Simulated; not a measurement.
# Mo2Rh6, r2SCAN: a self-consistent calculation at fixed positions

Program: an electronic-structure code (development build), plane waves with its own PAW datasets. The cell matches entry 1523677 of the Crystallography Open Database, at 1.026 times its volume per atom.

## Input

Lengths are in Å, energies in eV and positions fractional. Keys for the starting density, mixing and convergence are left out.

```yaml
crystal:
  lattice:
    - [2.751561, 4.765839, 0.0]
    - [-2.751561, 4.765839, 0.0]
    - [0.0, 0.0, 4.38757]
  atoms:
    - { symbol: Mo, position: [0.3333, 0.3334, 0.25] }
    - { symbol: Mo, position: [0.6666, 0.6667, 0.75] }
    - { symbol: Rh, position: [0.833, 0.833, 0.25] }
    - { symbol: Rh, position: [0.167, 0.666, 0.75] }
    - { symbol: Rh, position: [0.334, 0.833, 0.25] }
    - { symbol: Rh, position: [0.167, 0.167, 0.75] }
    - { symbol: Rh, position: [0.833, 0.334, 0.25] }
    - { symbol: Rh, position: [0.666, 0.167, 0.75] }
kpoints:
  mp_grid: { grid: [4, 4, 4], shift: [0.0, 0.0, 0.5] }
magnetization:
  spin_polarized: false
scf:
  occupations: { method: gaussian, width: 0.1232 }
  lower_state_search: "off"
hamiltonian:
  pseudopotentials: { kind: paw }
  xc: r2scan
basis:
  ecutwfc: 500
```

## Result

- Free energy: -48428.9177 eV per cell, -6053.6147 eV per atom (its zero depends on the PAW datasets)
- Energy extrapolated to zero smearing: -48428.8989 eV per cell
- Valence electrons: 130
- k-points at the start of the run: 14
- Spin: not polarised

Electrons near each atom are the smooth valence density's integral over a sphere (radii in Å: Mo 1.40, Rh 1.40). The spheres may overlap, only waves up to 11 Å⁻¹ are summed, and the values aren't ionic charges.

| Atom | Electrons |
|---|---|
| Mo 1 | 12.66 |
| Mo 2 | 12.66 |
| Rh 3 | 16.47 |
| Rh 4 | 16.47 |
| Rh 5 | 16.47 |
| Rh 6 | 16.47 |
| Rh 7 | 16.47 |
| Rh 8 | 16.47 |

Long-wave Fourier components of the smooth valence density, as the integral over the cell of the density times exp(-iG·r), in electrons:

| h k l | d, Å | Re | Im |
|---|---|---|---|
| 0 1 0 | 4.766 | 2.98 | 0.00 |
| 1 0 0 | 4.766 | 2.98 | 0.00 |
| 1 1 0 | 4.766 | 2.98 | 0.00 |
| 0 1 1 | 3.228 | 5.52 | 0.00 |
| 0 1 -1 | 3.228 | -5.52 | 0.00 |
| 1 0 1 | 3.228 | 5.52 | 0.00 |
| 1 0 -1 | 3.228 | -5.52 | 0.00 |
| 1 1 1 | 3.228 | -5.52 | 0.00 |
| 1 1 -1 | 3.228 | 5.52 | 0.00 |
| 1 -1 0 | 2.752 | -5.89 | 0.01 |
| 1 2 0 | 2.752 | -5.89 | 0.00 |
| 2 1 0 | 2.752 | -5.89 | 0.00 |
| 0 2 0 | 2.383 | -31.0 | 0.00 |
| 2 0 0 | 2.383 | -31.0 | 0.00 |

This state isn't known to be the ground state.
